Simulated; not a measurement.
# InNGa3, BLYP: a self-consistent calculation at fixed positions

Program: an electronic-structure code (development build), plane waves with its own PAW datasets. The cell is a known structure type with other elements put in, at an estimated volume. It was generated, and needn't be a real material.

## Input

Lengths are in Å, energies in eV and positions fractional. Keys for the starting density, mixing and convergence are left out.

```yaml
crystal:
  lattice:
    - [4.365588, 0.0, 0.0]
    - [0.0, 4.365588, 0.0]
    - [0.0, 0.0, 4.365588]
  atoms:
    - { symbol: In, position: [0.0, 0.0, 0.0] }
    - { symbol: "N", position: [0.5, 0.5, 0.5] }
    - { symbol: Ga, position: [0.5, 0.5, 0.0] }
    - { symbol: Ga, position: [0.0, 0.5, 0.5] }
    - { symbol: Ga, position: [0.5, 0.0, 0.5] }
kpoints:
  mp_grid: { grid: [4, 4, 4], shift: [0.5, 0.5, 0.5] }
magnetization:
  spin_polarized: false
scf:
  occupations: { method: fermi_dirac }
  lower_state_search: "off"
hamiltonian:
  pseudopotentials: { kind: paw }
  xc: blyp
basis:
  ecutwfc: 420
```

## Result

- Free energy: -17375.1916 eV per cell, -3475.0383 eV per atom (its zero depends on the PAW datasets)
- Energy extrapolated to zero smearing: -17375.1379 eV per cell
- Valence electrons: 57
- k-points at the start of the run: 4
- Spin: not polarised

Electrons near each atom are the smooth valence density's integral over a sphere (radii in Å: In 1.40, N 1.02, Ga 1.40). The spheres may overlap, only waves up to 11 Å⁻¹ are summed, and the values aren't ionic charges.

| Atom | Electrons |
|---|---|
| In 1 | 11.50 |
| N 2 | 4.78 |
| Ga 3 | 11.97 |
| Ga 4 | 11.97 |
| Ga 5 | 11.97 |

Long-wave Fourier components of the smooth valence density, as its integral over the cell times exp(-iG·r), in electrons:

| h k l | d, Å | Re | Im |
|---|---|---|---|
| 0 0 1 | 4.366 | -5.05 | 0.00 |
| 0 1 0 | 4.366 | -5.05 | 0.00 |
| 1 0 0 | 4.366 | -5.05 | 0.00 |
| 0 1 1 | 3.087 | 2.02 | 0.00 |
| 0 1 -1 | 3.087 | 2.02 | 0.00 |
| 1 0 1 | 3.087 | 2.02 | 0.00 |
| 1 0 -1 | 3.087 | 2.02 | 0.00 |
| 1 1 0 | 3.087 | 2.02 | 0.00 |
| 1 -1 0 | 3.087 | 2.02 | 0.00 |
| 1 1 1 | 2.521 | 28.0 | 0.00 |
| 1 1 -1 | 2.521 | 28.0 | 0.00 |
| 1 -1 1 | 2.521 | 28.0 | 0.00 |
| 1 -1 -1 | 2.521 | 28.0 | 0.00 |
| 0 0 2 | 2.183 | 30.0 | 0.00 |

This state isn't known to be the ground state.
